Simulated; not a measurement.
# Sb2Hf, HSE06 with spin-orbit coupling: a self-consistent calculation at fixed positions

Program: an electronic-structure code (development build), plane waves with its own PAW datasets. The cell is a crystal's, with a point defect. It was generated, and needn't be a real material.

## Input

Lengths are in Å, energies in eV and positions fractional. Keys for the starting density, mixing and convergence are left out.

```yaml
crystal:
  lattice:
    - [-2.904428, 0.003828, 2.959272]
    - [2.928828, -0.035834, 2.983672]
    - [-0.039663, 5.936385, -0.032006]
  atoms:
    - { symbol: Sb, position: [0.995604, 0.071093, 0.495873] }
    - { symbol: Sb, position: [0.441523, 0.501474, 0.991013] }
    - { symbol: Hf, position: [0.963647, 0.053351, 0.996259] }
kpoints:
  mp_grid: { grid: [3, 3, 2], shift: [0, 0, 0] }
magnetization:
  noncollinear: true
  spin_orbit: true
scf:
  occupations: { method: fermi_dirac, width: 0.038 }
hamiltonian:
  pseudopotentials: { kind: paw_fr }
  xc: hse06
basis:
  ecutwfc: 420
```

## Result

The hybrid ran on the mesh above. Its free energy and density were then corrected to a 4×4×3 mesh, by adding the change that a PBE run showed between the two meshes.

- Free energy: -28696.5600 eV per cell, -9565.5200 eV per atom (its zero depends on the PAW datasets)
- Valence electrons: 56
- k-points at the start of the run: 10
- Spin: spinor wavefunctions, with every site's spin moment under 0.01 μB

Electrons near each atom are the smooth valence density's integral over a sphere (radii in Å: Sb 1.40, Hf 1.40). The spheres may overlap, only waves up to 11 Å⁻¹ are summed, and the values aren't ionic charges.

| Atom | Electrons |
|---|---|
| Sb 1 | 12.94 |
| Sb 2 | 13.20 |
| Hf 3 | 23.74 |

Long-wave Fourier components of the smooth valence density, as its integral over the cell times exp(-iG·r), in electrons:

| h k l | d, Å | Re | Im |
|---|---|---|---|
| 0 0 1 | 5.936 | 22.9 | 0.92 |
| 0 1 0 | 4.180 | 18.2 | -11.5 |
| 1 0 0 | 4.146 | 20.6 | 0.94 |
| 0 1 -1 | 3.445 | -1.05 | -1.55 |
| 1 0 1 | 3.402 | -0.60 | 0.06 |
| 1 0 -1 | 3.396 | -0.81 | 0.73 |
| 0 1 1 | 3.390 | -0.93 | -2.27 |
| 1 1 0 | 2.971 | 33.2 | -2.37 |
| 0 0 2 | 2.968 | 34.5 | 2.26 |
| 1 -1 0 | 2.916 | 30.0 | 16.1 |
| 1 1 -1 | 2.668 | 16.1 | 3.71 |
| 1 1 1 | 2.646 | 15.6 | 4.88 |
| 1 -1 1 | 2.631 | 13.3 | 8.22 |
| 1 -1 -1 | 2.604 | 13.7 | 7.10 |

This state isn't known to be the ground state.
